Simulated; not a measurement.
# Hf4Si4Tl4, a composed functional: a self-consistent calculation at fixed positions

Program: an electronic-structure code (development build), plane waves with its own PAW datasets. The cell is a known structure type with other elements put in, at an estimated volume. It was generated, and needn't be a real material.

## Input

Lengths are in Å, energies in eV and positions fractional. Keys for the starting density, mixing and convergence are left out.

```yaml
crystal:
  lattice:
    - [7.190861, 0.0, 0.0]
    - [0.0, 4.24009, 0.0]
    - [0.0, 0.0, 8.279888]
  atoms:
    - { symbol: Hf, position: [0.0274, 0.25, 0.1815] }
    - { symbol: Hf, position: [0.4726, 0.75, 0.6815] }
    - { symbol: Hf, position: [0.5274, 0.25, 0.3185] }
    - { symbol: Hf, position: [0.9726, 0.75, 0.8185] }
    - { symbol: Si, position: [0.7645, 0.25, 0.6312] }
    - { symbol: Si, position: [0.7355, 0.75, 0.1312] }
    - { symbol: Si, position: [0.2645, 0.25, 0.8688] }
    - { symbol: Si, position: [0.2355, 0.75, 0.3688] }
    - { symbol: Tl, position: [0.1426, 0.25, 0.559] }
    - { symbol: Tl, position: [0.3574, 0.75, 0.059] }
    - { symbol: Tl, position: [0.6426, 0.25, 0.941] }
    - { symbol: Tl, position: [0.8574, 0.75, 0.441] }
kpoints:
  mp_grid: { grid: [3, 4, 2], shift: [0.0, 0.0, 0.0] }
magnetization:
  spin_polarized: false
scf:
  occupations: { method: cold, width: 0.0762 }
  lower_state_search: "off"
hamiltonian:
  pseudopotentials: { kind: paw }
  xc:
    exchange: { pbe: { weight: 1.0, kappa: 1.151, mu: 0.2194 } }
    correlation: { pbe: { weight: 1.0, beta: 0.0452 } }
basis:
  ecutwfc: 420
```

## Result

- Free energy: -111408.5867 eV per cell, -9284.0489 eV per atom (its zero depends on the PAW datasets)
- Energy extrapolated to zero smearing: -111408.5841 eV per cell
- Valence electrons: 172
- k-points at the start of the run: 12
- Spin: not polarised

Electrons near each atom are the smooth valence density's integral over a sphere (radii in Å: Hf 1.40, Si 1.40, Tl 1.40). The spheres may overlap, only waves up to 11 Å⁻¹ are summed, and the values aren't ionic charges.

| Atom | Electrons |
|---|---|
| Hf 1 | 23.74 |
| Hf 2 | 23.74 |
| Hf 3 | 23.74 |
| Hf 4 | 23.74 |
| Si 5 | 3.33 |
| Si 6 | 3.33 |
| Si 7 | 3.33 |
| Si 8 | 3.33 |
| Tl 9 | 11.54 |
| Tl 10 | 11.54 |
| Tl 11 | 11.54 |
| Tl 12 | 11.54 |

Long-wave Fourier components of the smooth valence density, as its integral over the cell times exp(-iG·r), in electrons:

| h k l | d, Å | Re | Im |
|---|---|---|---|
| 1 0 1 | 5.429 | 12.0 | 0.00 |
| 1 0 -1 | 5.429 | 12.0 | 0.00 |
| 0 0 2 | 4.140 | -27.5 | 0.00 |
| 0 1 1 | 3.774 | -54.0 | 0.00 |
| 0 1 -1 | 3.774 | 54.0 | 0.00 |
| 2 0 0 | 3.595 | 58.7 | 0.00 |
| 1 0 2 | 3.588 | -20.7 | 0.00 |
| 1 0 -2 | 3.588 | 20.7 | 0.00 |
| 1 1 1 | 3.342 | 13.3 | 0.00 |
| 1 1 -1 | 3.342 | 13.3 | 0.00 |
| 1 -1 1 | 3.342 | -13.3 | 0.00 |
| 1 -1 -1 | 3.342 | -13.3 | 0.00 |
| 2 0 1 | 3.298 | -12.5 | 0.00 |
| 2 0 -1 | 3.298 | 12.5 | 0.00 |

This state isn't known to be the ground state.
